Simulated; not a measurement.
# S4Mn2Sc2, PBE with spin-orbit coupling: a self-consistent calculation at fixed positions

Program: an electronic-structure code (development build), plane waves with its own PAW datasets. The cell is a known structure type with other elements put in, at an estimated volume. It was generated, and needn't be a real material.

## Input

Lengths are in Å, energies in eV and positions fractional. Keys for the starting density, mixing and convergence are left out.

```yaml
crystal:
  lattice:
    - [3.699332, 6.407426, 0.0]
    - [-1.849666, 3.203713, 0.0]
    - [0.0, 0.0, 6.042517]
  atoms:
    - { symbol: S, position: [0.16665, 0.3334, 0.776] }
    - { symbol: S, position: [0.66665, 0.3334, 0.776] }
    - { symbol: S, position: [0.33335, 0.6666, 0.2542] }
    - { symbol: S, position: [0.83335, 0.6666, 0.2542] }
    - { symbol: Mn, position: [0.16665, 0.3334, 0.4126], spin: 4.5, spin_axis: [0.0, 0.0, 1.0] }
    - { symbol: Mn, position: [0.66665, 0.3334, 0.4126], spin: -4.5, spin_axis: [0.0, 0.0, 1.0] }
    - { symbol: Sc, position: [0.0, 0.0, 0.0] }
    - { symbol: Sc, position: [0.5, 0.0, 0.0] }
kpoints:
  mp_grid: { grid: [3, 6, 3], shift: [0.0, 0.0, 0.5] }
magnetization:
  noncollinear: true
  spin_orbit: true
scf:
  occupations: { method: fermi_dirac }
hamiltonian:
  pseudopotentials: { kind: paw_fr }
  xc: pbe
basis:
  ecutwfc: 420
```

## Result

- Free energy: -15687.7364 eV per cell, -1960.9670 eV per atom (its zero depends on the PAW datasets)
- Energy extrapolated to zero smearing: -15687.6627 eV per cell
- Valence electrons: 76
- k-points at the start of the run: 28
- Spin: spinor wavefunctions
- Total spin moment of the cell: about (0.0, 0.0, 0.0) μB

Electrons near each atom are the smooth valence density's integral over a sphere (radii in Å: S 1.32, Mn 1.40, Sc 1.40). The spheres may overlap, only waves up to 11 Å⁻¹ are summed, and the values aren't ionic charges. The spin moments are the program's own, under a smooth weight round each atom that overlaps its neighbours', so an atom can show some of a neighbour's spin and they needn't add up to the total.

| Atom | Electrons | Spin moment (x, y, z), μB |
|---|---|---|
| S 1 | 5.57 | 0.07, 0.04, 0.06 |
| S 2 | 5.57 | -0.07, -0.04, -0.06 |
| S 3 | 5.64 | 0.03, 0.02, 0.03 |
| S 4 | 5.64 | -0.03, -0.02, -0.03 |
| Mn 5 | 14.60 | 2.22, 1.28, 1.90 |
| Mn 6 | 14.60 | -2.22, -1.28, -1.90 |
| Sc 7 | 9.70 | 0.02, 0.01, 0.02 |
| Sc 8 | 9.70 | -0.02, -0.01, -0.02 |

Long-wave Fourier components of the smooth valence density, as its integral over the cell times exp(-iG·r), in electrons:

| h k l | d, Å | Re | Im |
|---|---|---|---|
| 0 0 1 | 6.043 | -3.07 | -14.0 |
| 0 1 0 | 3.204 | -3.41 | -18.7 |
| 2 0 0 | 3.204 | -3.38 | -18.7 |
| 2 1 0 | 3.204 | -3.39 | 18.7 |
| 0 0 2 | 3.021 | 11.6 | 20.6 |
| 0 1 1 | 2.830 | 19.3 | 19.2 |
| 0 1 -1 | 2.830 | 21.1 | 8.73 |
| 2 0 1 | 2.830 | 19.3 | 19.2 |
| 2 0 -1 | 2.830 | 21.1 | 8.75 |
| 2 1 1 | 2.830 | 21.1 | -8.74 |
| 2 1 -1 | 2.830 | 19.3 | -19.2 |
| 0 1 2 | 2.198 | 21.2 | -14.4 |
| 0 1 -2 | 2.198 | -5.55 | 1.22 |
| 2 0 2 | 2.198 | 21.2 | -14.4 |

This state isn't known to be the ground state.
